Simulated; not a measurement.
# W2Ba4Zn2O12C, PBE: a self-consistent calculation at fixed positions

Program: an electronic-structure code (development build), plane waves with its own PAW datasets. The cell is a crystal's, with a point defect. It was generated, and needn't be a real material.

## Input

Lengths are in Å, energies in eV and positions fractional. Keys for the starting density, mixing and convergence are left out.

```yaml
crystal:
  lattice:
    - [-4.149754, 8.348231, 4.20036]
    - [4.168259, 0.009284, 4.200297]
    - [4.176189, 4.186656, 0.001353]
  atoms:
    - { symbol: W, position: [0.003963, 0.015268, 0.984851] }
    - { symbol: W, position: [0.502249, 0.510799, 0.986362] }
    - { symbol: Ba, position: [0.12811, 0.36451, 0.238735] }
    - { symbol: Ba, position: [0.622542, 0.871521, 0.263884] }
    - { symbol: Ba, position: [0.381804, 0.111694, 0.763712] }
    - { symbol: Ba, position: [0.869444, 0.640311, 0.743678] }
    - { symbol: Zn, position: [0.251329, 0.757134, 0.498172] }
    - { symbol: Zn, position: [0.745764, 0.25901, 0.496011] }
    - { symbol: O, position: [0.385775, 0.632281, 0.210368] }
    - { symbol: O, position: [0.888217, 0.122357, 0.2189] }
    - { symbol: O, position: [0.120081, 0.890038, 0.231868] }
    - { symbol: O, position: [0.617707, 0.396846, 0.218497] }
    - { symbol: O, position: [0.119477, 0.896816, 0.760903] }
    - { symbol: O, position: [0.60119, 0.389664, 0.792394] }
    - { symbol: O, position: [0.3936, 0.601849, 0.75327] }
    - { symbol: O, position: [0.890025, 0.108483, 0.785516] }
    - { symbol: O, position: [0.10603, 0.352085, 0.767692] }
    - { symbol: O, position: [0.616047, 0.848628, 0.765802] }
    - { symbol: O, position: [0.3892, 0.170273, 0.223569] }
    - { symbol: O, position: [0.890441, 0.655186, 0.23001] }
    - { symbol: C, position: [0.272482, 0.538798, 0.399311] }
kpoints:
  mp_grid: { grid: [2, 4, 4], shift: [0.5, 0.0, 0.5] }
magnetization:
  spin_polarized: false
scf:
  occupations: { method: fermi_dirac }
  lower_state_search: "off"
hamiltonian:
  pseudopotentials: { kind: paw }
  xc: pbe
total_charge: -2
basis:
  ecutwfc: 420
```

## Result

- Free energy: -58250.2996 eV per cell, -2773.8238 eV per atom (its zero depends on the PAW datasets)
- Energy extrapolated to zero smearing: -58250.2286 eV per cell
- Valence electrons: 170
- k-points at the start of the run: 16
- Spin: not polarised

Electrons near each atom are the smooth valence density's integral over a sphere (radii in Å: W 1.40, Ba 1.40, Zn 1.40, O 0.95, C 1.06). The spheres may overlap, only waves up to 11 Å⁻¹ are summed, and the values aren't ionic charges.

| Atom | Electrons |
|---|---|
| W 1 | 13.94 |
| W 2 | 14.33 |
| Ba 3 | 7.51 |
| Ba 4 | 7.39 |
| Ba 5 | 7.43 |
| Ba 6 | 7.38 |
| Zn 7 | 12.07 |
| Zn 8 | 11.03 |
| O 9 | 6.17 |
| O 10 | 5.74 |
| O 11 | 5.70 |
| O 12 | 5.73 |
| O 13 | 5.74 |
| O 14 | 5.89 |
| O 15 | 5.77 |
| O 16 | 5.81 |
| O 17 | 5.77 |
| O 18 | 5.76 |
| O 19 | 5.74 |
| O 20 | 5.69 |
| C 21 | 5.07 |

Long-wave Fourier components of the smooth valence density, as its integral over the cell times exp(-iG·r), in electrons:

| h k l | d, Å | Re | Im |
|---|---|---|---|
| 1 0 0 | 9.644 | -1.79 | -4.06 |
| 0 1 0 | 5.057 | -2.88 | 0.85 |
| 1 0 1 | 5.045 | -1.91 | 2.27 |
| 0 1 1 | 5.037 | 1.63 | -1.17 |
| 1 1 1 | 4.836 | 9.51 | -3.24 |
| 0 0 1 | 4.834 | 7.82 | -0.36 |
| 2 0 0 | 4.822 | 7.96 | -0.58 |
| 1 -1 0 | 4.822 | 10.2 | 3.53 |
| 1 1 0 | 4.200 | 39.3 | -1.07 |
| 2 0 1 | 4.178 | 41.4 | 5.48 |
| 1 -1 -1 | 4.168 | 37.4 | -4.02 |
| 2 1 1 | 3.846 | -1.39 | 0.04 |
| 1 0 -1 | 3.841 | 1.80 | 3.10 |
| 2 -1 0 | 3.823 | 3.14 | 1.73 |

This state isn't known to be the ground state.
